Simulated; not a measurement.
# ScK3Ge2As4, PBE: a self-consistent calculation at fixed positions

Program: an electronic-structure code (development build), plane waves with its own PAW datasets. The cell is a crystal's, with a point defect. It was generated, and needn't be a real material.

## Input

Lengths are in Å, energies in eV and positions fractional. Keys for the starting density, mixing and convergence are left out.

```yaml
crystal:
  lattice:
    - [0.006493, -0.003376, 6.30929]
    - [6.408741, -3.39902, 3.163048]
    - [6.399179, 3.393218, -3.149866]
  atoms:
    - { symbol: Sc, position: [0.332088, 0.042741, 0.679039] }
    - { symbol: K, position: [0.646778, 0.996578, 0.316233] }
    - { symbol: K, position: [0.192591, 0.698679, 0.021721] }
    - { symbol: K, position: [0.856796, 0.293333, 0.005414] }
    - { symbol: Ge, position: [0.261439, 0.521301, 0.505847] }
    - { symbol: Ge, position: [0.756215, 0.488374, 0.50984] }
    - { symbol: As, position: [0.330402, 0.77853, 0.420225] }
    - { symbol: As, position: [0.669369, 0.225897, 0.560991] }
    - { symbol: As, position: [0.15398, 0.443627, 0.766456] }
    - { symbol: As, position: [0.862764, 0.553309, 0.232309] }
kpoints:
  mp_grid: { grid: [4, 3, 3], shift: [0.5, 0.0, 0.0] }
magnetization:
  spin_polarized: false
scf:
  occupations: { method: fermi_dirac }
  lower_state_search: "off"
hamiltonian:
  pseudopotentials: { kind: paw }
  xc: pbe
basis:
  ecutwfc: 420
```

## Result

- Free energy: -34764.6997 eV per cell, -3476.4700 eV per atom (its zero depends on the PAW datasets)
- Energy extrapolated to zero smearing: -34764.5868 eV per cell
- Valence electrons: 126
- k-points at the start of the run: 18
- Spin: not polarised

Electrons near each atom are the smooth valence density's integral over a sphere (radii in Å: Sc 1.40, K 1.40, Ge 1.40, As 1.40). The spheres may overlap, only waves up to 11 Å⁻¹ are summed, and the values aren't ionic charges.

| Atom | Electrons |
|---|---|
| Sc 1 | 9.22 |
| K 2 | 7.86 |
| K 3 | 7.87 |
| K 4 | 7.86 |
| Ge 5 | 13.37 |
| Ge 6 | 13.36 |
| As 7 | 14.33 |
| As 8 | 14.20 |
| As 9 | 14.21 |
| As 10 | 14.10 |

Long-wave Fourier components of the smooth valence density, as its integral over the cell times exp(-iG·r), in electrons:

| h k l | d, Å | Re | Im |
|---|---|---|---|
| 0 1 1 | 6.404 | 30.7 | 0.87 |
| 0 1 0 | 6.001 | -33.8 | -1.94 |
| 0 0 1 | 5.996 | -38.5 | -0.02 |
| 1 1 0 | 5.664 | 0.50 | -1.47 |
| 1 0 -1 | 5.655 | 2.28 | 0.19 |
| 1 1 -1 | 4.624 | -0.08 | 1.83 |
| 1 0 0 | 4.619 | 1.19 | -3.64 |
| 1 2 0 | 3.753 | 14.0 | 1.49 |
| 1 1 1 | 3.748 | -18.0 | -2.90 |
| 1 0 -2 | 3.745 | -20.8 | 4.41 |
| 1 -1 -1 | 3.745 | 18.7 | -1.50 |
| 0 2 1 | 3.615 | -21.9 | 4.77 |
| 0 1 2 | 3.613 | -25.3 | 1.92 |
| 1 2 1 | 3.539 | 4.57 | -1.74 |

This state isn't known to be the ground state.
